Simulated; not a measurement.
# ZrMn6Ge6, r2SCAN: a self-consistent calculation at fixed positions

Program: an electronic-structure code (development build), plane waves with its own PAW datasets. The cell is a known structure type with other elements put in, at an estimated volume. It was generated, and needn't be a real material.

## Input

Lengths are in Å, energies in eV and positions fractional. Keys for the starting density, mixing and convergence are left out.

```yaml
crystal:
  lattice:
    - [5.140001, 0.0, 0.0]
    - [-2.57, 4.451373, 0.0]
    - [0.0, 0.0, 8.028797]
  atoms:
    - { symbol: Zr, position: [0.0, 0.0, 0.0] }
    - { symbol: Mn, position: [0.5, 0.0, 0.249] }
    - { symbol: Mn, position: [0.5, 0.5, 0.249] }
    - { symbol: Mn, position: [0.0, 0.5, 0.249] }
    - { symbol: Mn, position: [0.0, 0.5, 0.751] }
    - { symbol: Mn, position: [0.5, 0.5, 0.751] }
    - { symbol: Mn, position: [0.5, 0.0, 0.751] }
    - { symbol: Ge, position: [0.3333, 0.6667, 0.5] }
    - { symbol: Ge, position: [0.6666, 0.3333, 0.5] }
    - { symbol: Ge, position: [0.3333, 0.6667, 0.0] }
    - { symbol: Ge, position: [0.6666, 0.3333, 0.0] }
    - { symbol: Ge, position: [0.0, 0.0, 0.3487] }
    - { symbol: Ge, position: [0.0, 0.0, 0.6513] }
kpoints:
  mp_grid: { grid: [4, 4, 3], shift: [0.0, 0.0, 0.5] }
magnetization:
  spin_polarized: false
scf:
  occupations: { method: fermi_dirac, width: 0.1094 }
  lower_state_search: "off"
hamiltonian:
  pseudopotentials: { kind: paw }
  xc: r2scan
basis:
  ecutwfc: 500
```

## Result

- Free energy: -53435.5221 eV per cell, -4110.4248 eV per atom (its zero depends on the PAW datasets)
- Energy extrapolated to zero smearing: -53435.1226 eV per cell
- Valence electrons: 186
- k-points at the start of the run: 14
- Spin: not polarised

Electrons near each atom are the smooth valence density's integral over a sphere (radii in Å: Zr 1.40, Mn 1.40, Ge 1.40). The spheres may overlap, only waves up to 11 Å⁻¹ are summed, and the values aren't ionic charges.

| Atom | Electrons |
|---|---|
| Zr 1 | 9.94 |
| Mn 2 | 14.92 |
| Mn 3 | 14.92 |
| Mn 4 | 14.92 |
| Mn 5 | 14.92 |
| Mn 6 | 14.92 |
| Mn 7 | 14.92 |
| Ge 8 | 13.23 |
| Ge 9 | 13.23 |
| Ge 10 | 13.41 |
| Ge 11 | 13.41 |
| Ge 12 | 13.14 |
| Ge 13 | 13.14 |

Long-wave Fourier components of the smooth valence density, as its integral over the cell times exp(-iG·r), in electrons:

| h k l | d, Å | Re | Im |
|---|---|---|---|
| 0 0 1 | 8.029 | -4.05 | 0.00 |
| 0 1 0 | 4.451 | -16.7 | 0.00 |
| 1 0 0 | 4.451 | -16.8 | -0.01 |
| 1 -1 0 | 4.451 | -16.8 | -0.01 |
| 0 0 2 | 4.014 | -27.5 | 0.00 |
| 0 1 1 | 3.893 | -5.36 | 0.00 |
| 0 1 -1 | 3.893 | -5.36 | 0.00 |
| 1 0 1 | 3.893 | -5.36 | 0.00 |
| 1 0 -1 | 3.893 | -5.36 | 0.00 |
| 1 -1 1 | 3.893 | -5.36 | 0.00 |
| 1 -1 -1 | 3.893 | -5.36 | 0.00 |
| 0 1 2 | 2.981 | 1.09 | 0.00 |
| 0 1 -2 | 2.981 | 1.09 | 0.00 |
| 1 0 2 | 2.981 | 1.08 | -0.01 |

This state isn't known to be the ground state.
